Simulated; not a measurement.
# CuO6TeBe2, r2SCAN: a self-consistent calculation at fixed positions

Program: an electronic-structure code (development build), plane waves with its own PAW datasets. The cell is a known structure type with other elements put in, at an estimated volume. It was generated, and needn't be a real material.

## Input

Lengths are in Å, energies in eV and positions fractional. Keys for the starting density, mixing and convergence are left out.

```yaml
crystal:
  lattice:
    - [0.0, 4.883097, 0.0]
    - [4.883097, 0.0, 0.0]
    - [2.441549, 2.441549, -3.774633]
  atoms:
    - { symbol: Cu, position: [0.0, 0.0, 0.0] }
    - { symbol: O, position: [0.244, 0.263, 0.0] }
    - { symbol: O, position: [0.263, 0.756, 0.0] }
    - { symbol: O, position: [0.756, 0.737, 0.0] }
    - { symbol: O, position: [0.737, 0.244, 0.0] }
    - { symbol: Te, position: [0.5, 0.5, 0.0] }
    - { symbol: O, position: [0.281, 0.281, 0.438] }
    - { symbol: O, position: [0.719, 0.719, 0.562] }
    - { symbol: Be, position: [0.75, 0.25, 0.5] }
    - { symbol: Be, position: [0.25, 0.75, 0.5] }
kpoints:
  mp_grid: { grid: [5, 5, 5], shift: [0.0, 0.0, 0.5] }
magnetization:
  spin_polarized: false
scf:
  occupations: { method: gaussian, width: 0.0174 }
  lower_state_search: "off"
hamiltonian:
  pseudopotentials: { kind: paw }
  xc: r2scan
basis:
  ecutwfc: 500
```

## Result

- Free energy: -17205.4178 eV per cell, -1720.5418 eV per atom (its zero depends on the PAW datasets)
- Energy extrapolated to zero smearing: -17205.4171 eV per cell
- Valence electrons: 75
- k-points at the start of the run: 21
- Spin: not polarised

Electrons near each atom are the smooth valence density's integral over a sphere (radii in Å: Cu 1.40, O 0.95, Te 1.40, Be 1.31). The spheres may overlap, only waves up to 11 Å⁻¹ are summed, and the values aren't ionic charges.

| Atom | Electrons |
|---|---|
| Cu 1 | 20.89 |
| O 2 | 6.08 |
| O 3 | 6.08 |
| O 4 | 6.08 |
| O 5 | 6.08 |
| Te 6 | 19.15 |
| O 7 | 6.05 |
| O 8 | 6.05 |
| Be 9 | 0.86 |
| Be 10 | 0.86 |

Long-wave Fourier components of the smooth valence density, as its integral over the cell times exp(-iG·r), in electrons:

| h k l | d, Å | Re | Im |
|---|---|---|---|
| 0 1 0 | 4.100 | 2.30 | 0.00 |
| 1 0 0 | 4.100 | 2.30 | 0.00 |
| 0 1 1 | 4.100 | 2.30 | 0.00 |
| 1 0 1 | 4.100 | 2.30 | 0.00 |
| 0 0 1 | 3.775 | 36.4 | 0.00 |
| 1 1 1 | 3.453 | 34.4 | 0.00 |
| 1 -1 0 | 3.453 | 34.4 | 0.00 |
| 1 1 0 | 2.548 | 13.8 | 0.00 |
| 1 -1 1 | 2.548 | 13.8 | 0.00 |
| 1 -1 -1 | 2.548 | 13.8 | 0.00 |
| 1 1 2 | 2.548 | 13.8 | 0.00 |
| 0 2 1 | 2.442 | 13.0 | 0.00 |
| 2 0 1 | 2.442 | 13.0 | 0.00 |
| 0 1 2 | 2.237 | 8.94 | 0.00 |

This state isn't known to be the ground state.
